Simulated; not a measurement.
# K2O6MnW, a composed functional: a self-consistent calculation at fixed positions

Program: an electronic-structure code (development build), plane waves with its own PAW datasets. The cell is a known structure type with other elements put in, then strained and with its atoms displaced. It was generated, and needn't be a real material.

## Input

Lengths are in Å, energies in eV and positions fractional. Keys for the starting density, mixing and convergence are left out.

```yaml
crystal:
  lattice:
    - [-0.016171, 4.059133, 4.058682]
    - [4.054902, -0.013595, 4.056106]
    - [4.054918, 4.056573, -0.013611]
  atoms:
    - { symbol: K, position: [0.261079, 0.240896, 0.278071] }
    - { symbol: K, position: [0.783725, 0.700114, 0.733455] }
    - { symbol: O, position: [0.745727, 0.24833, 0.220835] }
    - { symbol: O, position: [0.254019, 0.75476, 0.254588] }
    - { symbol: O, position: [0.302454, 0.786786, 0.685397] }
    - { symbol: O, position: [0.750743, 0.261147, 0.754207] }
    - { symbol: O, position: [0.256745, 0.250218, 0.749644] }
    - { symbol: O, position: [0.701229, 0.773365, 0.244835] }
    - { symbol: Mn, position: [0.025632, 0.99818, 0.969384] }
    - { symbol: W, position: [0.495819, 0.492267, 0.526189] }
kpoints:
  mp_grid: { grid: [4, 4, 4], shift: [0.5, 0.5, 0.5] }
magnetization:
  spin_polarized: false
scf:
  occupations: { method: fermi_dirac }
  lower_state_search: "off"
hamiltonian:
  pseudopotentials: { kind: paw }
  xc: { exchange: { pbe: 0.13, slater: 0.87 }, correlation: pbe }
basis:
  ecutwfc: 420
```

## Result

- Free energy: -20181.4978 eV per cell, -2018.1498 eV per atom (its zero depends on the PAW datasets)
- Energy extrapolated to zero smearing: -20181.3658 eV per cell
- Valence electrons: 83
- k-points at the start of the run: 32
- Spin: not polarised

Electrons near each atom are the smooth valence density's integral over a sphere (radii in Å: K 1.40, O 0.95, Mn 1.40, W 1.40). The spheres may overlap, only waves up to 11 Å⁻¹ are summed, and the values aren't ionic charges.

| Atom | Electrons |
|---|---|
| K 1 | 7.92 |
| K 2 | 7.92 |
| O 3 | 5.45 |
| O 4 | 5.49 |
| O 5 | 5.63 |
| O 6 | 5.58 |
| O 7 | 5.59 |
| O 8 | 5.51 |
| Mn 9 | 14.65 |
| W 10 | 12.84 |

Long-wave Fourier components of the smooth valence density, as its integral over the cell times exp(-iG·r), in electrons:

| h k l | d, Å | Re | Im |
|---|---|---|---|
| 1 0 0 | 4.701 | -0.75 | -2.29 |
| 0 0 1 | 4.697 | -0.69 | 3.63 |
| 0 1 0 | 4.697 | 2.43 | -0.84 |
| 1 1 1 | 4.676 | 5.85 | 1.38 |
| 1 0 1 | 4.065 | 18.3 | 4.72 |
| 1 1 0 | 4.064 | 17.7 | -5.45 |
| 0 1 1 | 4.063 | 19.0 | -3.79 |
| 1 -1 0 | 2.879 | 16.5 | -3.13 |
| 1 0 -1 | 2.879 | 18.1 | -0.42 |
| 0 1 -1 | 2.878 | 16.3 | -0.54 |
| 2 1 1 | 2.870 | 17.4 | -4.62 |
| 1 1 2 | 2.868 | 17.1 | -0.63 |
| 1 2 1 | 2.868 | 17.3 | 1.38 |
| 1 -1 -1 | 2.455 | -0.47 | -3.95 |

This state isn't known to be the ground state.
